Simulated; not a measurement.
# Sn2S4, LDA: a self-consistent calculation at fixed positions

Program: an electronic-structure code (development build), plane waves with its own PAW datasets. The cell is strained, with displaced atoms. It was generated, and needn't be a real material.

## Input

Lengths are in Å, energies in eV and positions fractional. Keys for the starting density, mixing and convergence are left out.

```yaml
crystal:
  lattice:
    - [5.35712, 2.970371, 0.051651]
    - [-1.863878, 3.105768, -0.012789]
    - [3.659694, -0.061843, 5.300566]
  atoms:
    - { symbol: Sn, position: [0.967468, 0.975323, 0.030242] }
    - { symbol: Sn, position: [0.532978, 0.397138, 0.968255] }
    - { symbol: S, position: [0.197879, 0.106312, 0.268751] }
    - { symbol: S, position: [0.718218, 0.523176, 0.284543] }
    - { symbol: S, position: [0.31697, 0.324448, 0.717513] }
    - { symbol: S, position: [0.820324, 0.818312, 0.722144] }
kpoints:
  mp_grid: { grid: [4, 5, 4], shift: [0.0, 0.5, 0.5] }
magnetization:
  spin_polarized: false
scf:
  occupations: { method: gaussian, width: 0.0581 }
  lower_state_search: "off"
hamiltonian:
  pseudopotentials: { kind: paw }
  xc: lda
basis:
  ecutwfc: 420
```

## Result

- Free energy: -15238.0551 eV per cell, -2539.6759 eV per atom (its zero depends on the PAW datasets)
- Energy extrapolated to zero smearing: -15238.0551 eV per cell
- Valence electrons: 52
- k-points at the start of the run: 40
- Spin: not polarised

Electrons near each atom are the smooth valence density's integral over a sphere (radii in Å: Sn 1.40, S 1.32). The spheres may overlap, only waves up to 11 Å⁻¹ are summed, and the values aren't ionic charges.

| Atom | Electrons |
|---|---|
| Sn 1 | 12.60 |
| Sn 2 | 12.43 |
| S 3 | 5.31 |
| S 4 | 5.51 |
| S 5 | 5.27 |
| S 6 | 5.44 |

Long-wave Fourier components of the smooth valence density, as its integral over the cell times exp(-iG·r), in electrons:

| h k l | d, Å | Re | Im |
|---|---|---|---|
| 1 0 1 | 5.332 | 0.20 | -0.58 |
| 0 0 1 | 5.268 | 18.9 | 0.07 |
| 1 0 0 | 5.254 | 0.65 | 4.57 |
| 0 1 -1 | 3.431 | 2.40 | -1.19 |
| 0 1 0 | 3.416 | 0.93 | -5.48 |
| 1 -1 1 | 3.164 | 9.22 | -3.26 |
| 1 1 0 | 3.070 | 11.0 | 5.30 |
| 1 0 2 | 3.069 | -1.06 | -2.95 |
| 2 0 1 | 3.061 | 10.8 | 0.78 |
| 1 0 -1 | 3.024 | 0.02 | 6.53 |
| 1 -1 2 | 2.730 | 8.22 | -3.51 |
| 1 -1 0 | 2.695 | 18.9 | -8.29 |
| 2 0 2 | 2.666 | 22.2 | -1.06 |
| 1 1 1 | 2.656 | 6.36 | 3.61 |

This state isn't known to be the ground state.
